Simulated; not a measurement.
# N2V2, a composed functional: a self-consistent calculation at fixed positions

Program: an electronic-structure code (development build), plane waves with its own PAW datasets. The cell is a known structure type with other elements put in, at an estimated volume. It was generated, and needn't be a real material.

## Input

Lengths are in Å, energies in eV and positions fractional. Keys for the starting density, mixing and convergence are left out.

```yaml
crystal:
  lattice:
    - [3.007941, 0.0, 0.0]
    - [0.0, 3.007941, 0.0]
    - [0.0, 0.0, 5.288797]
  atoms:
    - { symbol: "N", position: [0.0, 0.0, 0.25], spin: 0.0 }
    - { symbol: "N", position: [0.0, 0.0, 0.75], spin: 0.0 }
    - { symbol: V, position: [0.5, 0.0, 0.0], spin: 2.0 }
    - { symbol: V, position: [0.0, 0.5, 0.5], spin: 2.0 }
kpoints:
  mp_grid: { grid: [6, 6, 4], shift: [0, 0, 0] }
magnetization:
  spin_polarized: true
scf:
  occupations: { method: fermi_dirac }
hamiltonian:
  pseudopotentials: { kind: paw }
  xc:
    exchange: pbe
    correlation: pbe
    exx: { coeff: 0.172, omega: 0.321 }
basis:
  ecutwfc: 420
```

## Result

- Free energy: -6592.3906 eV per cell, -1648.0976 eV per atom (its zero depends on the PAW datasets)
- Energy extrapolated to zero smearing: -6592.3584 eV per cell
- Valence electrons: 36
- k-points at the start of the run: 30
- Spin: collinear
- Total spin moment of the cell: about 2.1 μB

Electrons near each atom are the smooth valence density's integral over a sphere (radii in Å: N 1.02, V 1.40). The spheres may overlap, only waves up to 11 Å⁻¹ are summed, and the values aren't ionic charges. The spin moments are the program's own, from other spheres that don't overlap.

| Atom | Electrons | Spin moment, μB |
|---|---|---|
| N 1 | 4.98 | -0.20 |
| N 2 | 4.98 | -0.20 |
| V 3 | 12.59 | 0.92 |
| V 4 | 12.59 | 0.92 |

Long-wave Fourier components of the smooth valence density, as its integral over the cell times exp(-iG·r), in electrons:

| h k l | d, Å | Re | Im |
|---|---|---|---|
| 0 1 0 | 3.008 | 6.91 | 0.00 |
| 1 0 0 | 3.008 | 6.91 | 0.00 |
| 0 0 2 | 2.644 | 8.91 | 0.00 |
| 0 1 1 | 2.615 | 14.8 | 0.00 |
| 0 1 -1 | 2.615 | 14.8 | 0.00 |
| 1 0 1 | 2.615 | -14.8 | 0.00 |
| 1 0 -1 | 2.615 | -14.8 | 0.00 |
| 1 1 0 | 2.127 | -7.54 | 0.00 |
| 1 -1 0 | 2.127 | -7.54 | 0.00 |
| 0 1 2 | 1.986 | -4.12 | 0.00 |
| 0 1 -2 | 1.986 | -4.12 | 0.00 |
| 1 0 2 | 1.986 | -4.12 | 0.00 |
| 1 0 -2 | 1.986 | -4.12 | 0.00 |
| 1 1 2 | 1.657 | -11.5 | 0.00 |

This state isn't known to be the ground state.
